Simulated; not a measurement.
# Si4Ge8, PBE: a self-consistent calculation at fixed positions

Program: an electronic-structure code (development build), plane waves with its own PAW datasets. The cell is a slab in vacuum. It was generated, and needn't be a real material.

## Input

Lengths are in Å, energies in eV and positions fractional. Keys for the starting density, mixing and convergence are left out.

```yaml
crystal:
  lattice:
    - [3.705654, 0.0, 0.0]
    - [-0.120042, 3.689012, 0.0]
    - [0.0, 0.0, 29.27290219]
  atoms:
    - { symbol: Si, position: [0.829399, 0.228931, 0.29037094] }
    - { symbol: Si, position: [0.733973, 0.655315, 0.53233822] }
    - { symbol: Si, position: [0.243113, 0.183479, 0.38322868] }
    - { symbol: Si, position: [0.273444, 0.665531, 0.64032381] }
    - { symbol: Ge, position: [0.757734, 0.201884, 0.47028471] }
    - { symbol: Ge, position: [0.814957, 0.698749, 0.70754736] }
    - { symbol: Ge, position: [0.235118, 0.744034, 0.45849787] }
    - { symbol: Ge, position: [0.189698, 0.118532, 0.70962907] }
    - { symbol: Ge, position: [0.830572, 0.724415, 0.37366701] }
    - { symbol: Ge, position: [0.818227, 0.224532, 0.6338741] }
    - { symbol: Ge, position: [0.245522, 0.646238, 0.31660503] }
    - { symbol: Ge, position: [0.182096, 0.209141, 0.56173644] }
kpoints:
  mp_grid: { grid: [5, 5, 1], shift: [0.0, 0.0, 0.0] }
magnetization:
  spin_polarized: false
scf:
  occupations: { method: fermi_dirac }
  lower_state_search: "off"
hamiltonian:
  pseudopotentials: { kind: paw }
  xc: pbe
efield:
  axis: 3
  dipole_correction: true
basis:
  ecutwfc: 420
```

## Result

- Free energy: -36893.3812 eV per cell, -3074.4484 eV per atom (its zero depends on the PAW datasets)
- Energy extrapolated to zero smearing: -36893.2875 eV per cell
- Valence electrons: 128
- k-points at the start of the run: 13
- Spin: not polarised

Electrons near each atom are the smooth valence density's integral over a sphere (radii in Å: Si 1.40, Ge 1.40). The spheres may overlap, only waves up to 11 Å⁻¹ are summed, and the values aren't ionic charges.

| Atom | Electrons |
|---|---|
| Si 1 | 3.05 |
| Si 2 | 3.26 |
| Si 3 | 3.39 |
| Si 4 | 3.42 |
| Ge 5 | 13.10 |
| Ge 6 | 13.34 |
| Ge 7 | 13.01 |
| Ge 8 | 13.38 |
| Ge 9 | 13.24 |
| Ge 10 | 13.19 |
| Ge 11 | 13.24 |
| Ge 12 | 12.91 |

Long-wave Fourier components of the smooth valence density, as its integral over the cell times exp(-iG·r), in electrons:

| h k l | d, Å | Re | Im |
|---|---|---|---|
| 0 0 1 | 29.273 | -82.2 | 11.1 |
| 0 0 2 | 14.636 | -0.45 | -0.76 |
| 0 0 3 | 9.758 | 30.7 | -17.2 |
| 0 0 4 | 7.318 | 0.23 | 15.7 |
| 0 0 5 | 5.855 | -27.4 | 1.02 |
| 0 0 6 | 4.879 | 12.3 | -3.64 |
| 0 0 7 | 4.182 | 14.3 | -16.2 |
| 1 0 0 | 3.704 | 24.7 | -1.66 |
| 0 1 0 | 3.689 | 2.58 | 1.23 |
| 1 0 1 | 3.674 | -20.4 | 7.83 |
| 1 0 -1 | 3.674 | -8.31 | -7.25 |
| 0 1 1 | 3.660 | 18.5 | 15.7 |
| 0 1 -1 | 3.660 | -23.9 | -7.93 |
| 0 0 8 | 3.659 | -13.8 | 31.5 |

This state isn't known to be the ground state.
